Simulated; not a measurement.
# Zn6Ga2, r2SCAN with spin-orbit coupling: a self-consistent calculation at fixed positions

Program: an electronic-structure code (development build), plane waves with its own PAW datasets. The cell is a known structure type with other elements put in, then strained and with its atoms displaced. It was generated, and needn't be a real material.

## Input

Lengths are in Å, energies in eV and positions fractional. Keys for the starting density, mixing and convergence are left out.

```yaml
crystal:
  lattice:
    - [5.341096, -0.015045, 0.015708]
    - [-0.012051, 4.258438, -0.029549]
    - [0.013645, -0.032047, 4.664701]
  atoms:
    - { symbol: Zn, position: [0.990453, 0.242639, 0.670908] }
    - { symbol: Zn, position: [0.479855, 0.232038, 0.663446] }
    - { symbol: Zn, position: [0.527119, 0.725469, 0.366549] }
    - { symbol: Zn, position: [0.989991, 0.727739, 0.319073] }
    - { symbol: Zn, position: [0.256885, 0.743342, 0.823421] }
    - { symbol: Zn, position: [0.748306, 0.258493, 0.178176] }
    - { symbol: Ga, position: [0.279912, 0.229928, 0.166603] }
    - { symbol: Ga, position: [0.729094, 0.769618, 0.858451] }
kpoints:
  mp_grid: { grid: [4, 4, 4], shift: [0.0, 0.0, 0.0] }
magnetization:
  noncollinear: true
  spin_orbit: true
scf:
  occupations: { method: fermi_dirac }
hamiltonian:
  pseudopotentials: { kind: paw_fr }
  xc: r2scan
basis:
  ecutwfc: 500
```

## Result

- Free energy: -27514.4312 eV per cell, -3439.3039 eV per atom (its zero depends on the PAW datasets)
- Energy extrapolated to zero smearing: -27514.3911 eV per cell
- Valence electrons: 98
- k-points at the start of the run: 36
- Spin: spinor wavefunctions, with every site's spin moment under 0.01 μB

Electrons near each atom are the smooth valence density's integral over a sphere (radii in Å: Zn 1.40, Ga 1.40). The spheres may overlap, only waves up to 11 Å⁻¹ are summed, and the values aren't ionic charges.

| Atom | Electrons |
|---|---|
| Zn 1 | 11.50 |
| Zn 2 | 11.73 |
| Zn 3 | 11.70 |
| Zn 4 | 11.56 |
| Zn 5 | 11.62 |
| Zn 6 | 11.70 |
| Ga 7 | 12.32 |
| Ga 8 | 12.39 |

Long-wave Fourier components of the smooth valence density, as its integral over the cell times exp(-iG·r), in electrons:

| h k l | d, Å | Re | Im |
|---|---|---|---|
| 1 0 0 | 5.341 | -3.97 | 1.86 |
| 0 0 1 | 4.664 | 0.17 | -0.17 |
| 0 1 0 | 4.258 | 0.38 | -0.13 |
| 1 0 1 | 3.523 | 3.23 | -0.71 |
| 1 0 -1 | 3.503 | -2.07 | 1.28 |
| 1 -1 0 | 3.339 | 2.81 | -0.81 |
| 1 1 0 | 3.320 | -4.48 | -0.27 |
| 0 1 -1 | 3.167 | 3.29 | -2.73 |
| 0 1 1 | 3.123 | 0.03 | 3.77 |
| 1 -1 1 | 2.733 | -5.99 | -3.20 |
| 1 1 -1 | 2.714 | -3.06 | 0.49 |
| 1 -1 -1 | 2.696 | 7.69 | 0.63 |
| 1 1 1 | 2.696 | 0.37 | 3.28 |
| 2 0 0 | 2.671 | -1.17 | 2.72 |

This state isn't known to be the ground state.
